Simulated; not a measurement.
# Zr8O16, PBE +U: a self-consistent calculation at fixed positions

Program: an electronic-structure code (development build), plane waves with its own PAW datasets. The cell is a crystal's, with a point defect. It was generated, and needn't be a real material.

## Input

Lengths are in Å, energies in eV and positions fractional. Keys for the starting density, mixing and convergence are left out.

```yaml
crystal:
  lattice:
    - [0.0, 5.16148885, 5.16148885]
    - [5.16148885, 0.0, 5.16148885]
    - [5.16148885, 5.16148885, 0.0]
  atoms:
    - { symbol: Zr, position: [0.005187352, 0.005187352, 0.005187352] }
    - { symbol: Zr, position: [0.005187352, 0.005187352, 0.484437944] }
    - { symbol: Zr, position: [0.005187352, 0.484437944, 0.005187352] }
    - { symbol: Zr, position: [0.0, 0.5, 0.5] }
    - { symbol: Zr, position: [0.484437944, 0.005187352, 0.005187352] }
    - { symbol: Zr, position: [0.5, 0.0, 0.5] }
    - { symbol: Zr, position: [0.5, 0.5, 0.0] }
    - { symbol: Zr, position: [0.5, 0.5, 0.5] }
    - { symbol: O, position: [0.125, 0.125, 0.125] }
    - { symbol: O, position: [0.125, 0.125, 0.625] }
    - { symbol: O, position: [0.125, 0.625, 0.125] }
    - { symbol: O, position: [0.125, 0.625, 0.625] }
    - { symbol: O, position: [0.625, 0.125, 0.125] }
    - { symbol: O, position: [0.625, 0.125, 0.625] }
    - { symbol: O, position: [0.625, 0.625, 0.125] }
    - { symbol: O, position: [0.625, 0.625, 0.625] }
    - { symbol: O, position: [0.375, 0.375, 0.375] }
    - { symbol: O, position: [0.375, 0.375, 0.875] }
    - { symbol: O, position: [0.375, 0.875, 0.375] }
    - { symbol: O, position: [0.375, 0.875, 0.875] }
    - { symbol: O, position: [0.875, 0.375, 0.375] }
    - { symbol: O, position: [0.875, 0.375, 0.875] }
    - { symbol: O, position: [0.875, 0.875, 0.375] }
    - { symbol: O, position: [0.875, 0.875, 0.875], spin: 1.0 }
kpoints:
  mp_grid: { grid: [3, 3, 3], shift: [0.0, 0.0, 0.0] }
magnetization:
  spin_polarized: true
scf:
  occupations: { method: gaussian, width: 0.0103 }
hamiltonian:
  pseudopotentials: { kind: paw }
  xc: pbe
  hubbard:
    projectors: all-electron-ortho-atomic
    sites: [{ species: O, l: p, u_eff: 6.67 }]
basis:
  ecutwfc: 420
total_charge: 1
```

## Result

- Free energy: -42558.1123 eV per cell, -1773.2547 eV per atom (its zero depends on the PAW datasets)
- Energy extrapolated to zero smearing: -42558.1123 eV per cell
- Valence electrons: 191
- k-points at the start of the run: 14 (the crystal's symmetry wasn't imposed)
- Spin: collinear
- Total spin moment of the cell: about 1.0 μB

Electrons near each atom are the smooth valence density's integral over a sphere (radii in Å: Zr 1.40, O 0.95). The spheres may overlap, only waves up to 11 Å⁻¹ are summed, and the values aren't ionic charges. The spin moments are the program's own, from other spheres that don't overlap.

| Atom | Electrons | Spin moment, μB |
|---|---|---|
| Zr 1 | 9.87 | 0.00 |
| Zr 2 | 9.87 | 0.00 |
| Zr 3 | 9.87 | 0.00 |
| Zr 4 | 9.83 | 0.00 |
| Zr 5 | 9.87 | 0.00 |
| Zr 6 | 9.83 | 0.00 |
| Zr 7 | 9.83 | 0.00 |
| Zr 8 | 9.83 | 0.00 |
| O 9 | 5.92 | 0.02 |
| O 10 | 5.83 | 0.00 |
| O 11 | 5.83 | 0.00 |
| O 12 | 5.82 | 0.08 |
| O 13 | 5.82 | 0.08 |
| O 14 | 5.83 | 0.00 |
| O 15 | 5.83 | 0.00 |
| O 16 | 5.84 | 0.00 |
| O 17 | 5.84 | 0.01 |
| O 18 | 5.86 | 0.00 |
| O 19 | 5.86 | 0.00 |
| O 20 | 5.85 | 0.00 |
| O 21 | 5.85 | 0.00 |
| O 22 | 5.86 | 0.00 |
| O 23 | 5.86 | 0.00 |
| O 24 | 5.57 | 0.78 |

Long-wave Fourier components of the smooth valence density, as its integral over the cell times exp(-iG·r), in electrons:

| h k l | d, Å | Re | Im |
|---|---|---|---|
| 0 1 0 | 5.960 | -0.15 | -1.92 |
| 1 0 0 | 5.960 | -0.15 | -1.92 |
| 1 1 1 | 5.960 | 0.15 | -1.92 |
| 0 0 1 | 5.960 | -0.15 | -1.92 |
| 0 1 1 | 5.162 | 0.00 | -2.33 |
| 1 0 1 | 5.162 | 0.00 | -2.47 |
| 1 1 0 | 5.162 | 0.00 | -2.47 |
| 1 1 2 | 3.650 | 0.10 | 0.00 |
| 1 -1 0 | 3.650 | -0.10 | 0.00 |
| 0 1 -1 | 3.650 | -0.26 | 0.00 |
| 1 0 -1 | 3.650 | -0.10 | 0.00 |
| 1 2 1 | 3.650 | 0.10 | 0.00 |
| 2 1 1 | 3.650 | 0.26 | 0.00 |
| 0 2 1 | 3.112 | 0.00 | -0.49 |

This state isn't known to be the ground state.
